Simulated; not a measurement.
# Cs2Zr2Cu2Se6, PBE: a self-consistent calculation at fixed positions

Program: an electronic-structure code (development build), plane waves with its own PAW datasets. The cell matches entry 4320319 of the Crystallography Open Database, at 0.991 times its volume per atom.

## Input

Lengths are in Å, energies in eV and positions fractional. Keys for the starting density, mixing and convergence are left out.

```yaml
crystal:
  lattice:
    - [3.891614, 0.0, 0.0]
    - [1.945807, -7.897393, 0.0]
    - [0.0, 0.0, -10.1852]
  atoms:
    - { symbol: Cs, position: [0.74457, 0.51086, 0.75] }
    - { symbol: Cs, position: [0.25543, 0.48914, 0.25] }
    - { symbol: Zr, position: [0.0, 0.0, 0.0] }
    - { symbol: Zr, position: [0.0, 0.0, 0.5] }
    - { symbol: Cu, position: [0.46521, 0.06958, 0.75] }
    - { symbol: Cu, position: [0.53479, 0.93042, 0.25] }
    - { symbol: Se, position: [0.38538, 0.22924, 0.9511] }
    - { symbol: Se, position: [0.61462, 0.77076, 0.4511] }
    - { symbol: Se, position: [0.61462, 0.77076, 0.0489] }
    - { symbol: Se, position: [0.38538, 0.22924, 0.5489] }
    - { symbol: Se, position: [0.05833, 0.88334, 0.75] }
    - { symbol: Se, position: [0.94167, 0.11666, 0.25] }
kpoints:
  mp_grid: { grid: [5, 3, 2], shift: [0.0, 0.5, 0.5] }
magnetization:
  spin_polarized: false
scf:
  occupations: { method: fermi_dirac }
  lower_state_search: "off"
hamiltonian:
  pseudopotentials: { kind: paw }
  xc: pbe
basis:
  ecutwfc: 420
```

## Result

- Free energy: -65787.6647 eV per cell, -5482.3054 eV per atom (its zero depends on the PAW datasets)
- Energy extrapolated to zero smearing: -65787.6523 eV per cell
- Valence electrons: 176
- k-points at the start of the run: 8
- Spin: not polarised

Electrons near each atom are the smooth valence density's integral over a sphere (radii in Å: Cs 1.40, Zr 1.40, Cu 1.40, Se 1.40). The spheres may overlap, only waves up to 11 Å⁻¹ are summed, and the values aren't ionic charges.

| Atom | Electrons |
|---|---|
| Cs 1 | 6.72 |
| Cs 2 | 6.72 |
| Zr 3 | 9.97 |
| Zr 4 | 9.97 |
| Cu 5 | 18.70 |
| Cu 6 | 18.70 |
| Se 7 | 15.15 |
| Se 8 | 15.15 |
| Se 9 | 15.15 |
| Se 10 | 15.15 |
| Se 11 | 15.22 |
| Se 12 | 15.22 |

Long-wave Fourier components of the smooth valence density, as its integral over the cell times exp(-iG·r), in electrons:

| h k l | d, Å | Re | Im |
|---|---|---|---|
| 0 1 0 | 7.897 | 69.4 | 0.00 |
| 0 1 1 | 6.241 | 12.1 | 0.00 |
| 0 1 -1 | 6.241 | -12.1 | 0.00 |
| 0 0 2 | 5.093 | -10.5 | 0.00 |
| 0 1 2 | 4.280 | -17.6 | 0.00 |
| 0 1 -2 | 4.280 | -17.6 | 0.00 |
| 0 2 0 | 3.949 | -1.57 | 0.00 |
| 1 0 0 | 3.779 | -30.9 | 0.00 |
| 1 1 0 | 3.779 | -30.9 | 0.00 |
| 0 2 1 | 3.682 | 4.69 | 0.00 |
| 0 2 -1 | 3.682 | -4.69 | 0.00 |
| 1 0 1 | 3.543 | 17.0 | 0.00 |
| 1 0 -1 | 3.543 | -17.0 | 0.00 |
| 1 1 1 | 3.543 | -17.0 | 0.00 |

This state isn't known to be the ground state.
